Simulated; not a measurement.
# F, BLYP: a self-consistent calculation at fixed positions

Program: an electronic-structure code (development build), plane waves with its own PAW datasets. The system is an isolated atom, molecule or cluster in a periodic box.

## Input

Lengths are in Å, energies in eV and positions fractional. Keys for the starting density, mixing and convergence are left out.

```yaml
crystal:
  lattice:
    - [9.237185, 0.0, 0.0]
    - [0.0, 9.237185, 0.0]
    - [0.0, 0.0, 9.237185]
  atoms:
    - { symbol: F, position: [0.5, 0.5, 0.5], spin: 1.0 }
kpoints:
  mp_grid: { grid: [1, 1, 1], shift: [0.0, 0.0, 0.0] }
magnetization:
  spin_polarized: true
scf:
  occupations: { method: gaussian, width: 0.0312 }
hamiltonian:
  pseudopotentials: { kind: paw }
  xc: blyp
basis:
  ecutwfc: 420
```

## Result

- Free energy: -806.9405 eV per cell, -806.9405 eV per atom (its zero depends on the PAW datasets)
- Energy extrapolated to zero smearing: -806.9405 eV per cell
- Valence electrons: 7
- k-points at the start of the run: 1 (the crystal's symmetry wasn't imposed)
- Spin: collinear
- Total spin moment of the cell: about 1.0 μB

Electrons near each atom are the smooth valence density's integral over a sphere (radii in Å: F 0.96). The spheres may overlap, only waves up to 11 Å⁻¹ are summed, and the values aren't ionic charges. The spin moments are the program's own, from other spheres that don't overlap.

| Atom | Electrons | Spin moment, μB |
|---|---|---|
| F 1 | 6.23 | 1.00 |

Long-wave Fourier components of the smooth valence density, as its integral over the cell times exp(-iG·r), in electrons:

| h k l | d, Å | Re | Im |
|---|---|---|---|
| 0 0 1 | 9.237 | -6.79 | 0.00 |
| 0 1 0 | 9.237 | -6.76 | 0.00 |
| 1 0 0 | 9.237 | -6.76 | 0.00 |
| 0 1 1 | 6.532 | 6.55 | 0.00 |
| 0 1 -1 | 6.532 | 6.59 | 0.00 |
| 1 0 1 | 6.532 | 6.55 | 0.00 |
| 1 0 -1 | 6.532 | 6.59 | 0.00 |
| 1 1 0 | 6.532 | 6.55 | 0.00 |
| 1 -1 0 | 6.532 | 6.53 | 0.00 |
| 1 1 1 | 5.333 | -6.32 | 0.00 |
| 1 1 -1 | 5.333 | -6.41 | 0.00 |
| 1 -1 1 | 5.333 | -6.35 | 0.00 |
| 1 -1 -1 | 5.333 | -6.35 | 0.00 |
| 0 0 2 | 4.619 | 6.23 | 0.00 |

This state isn't known to be the ground state.
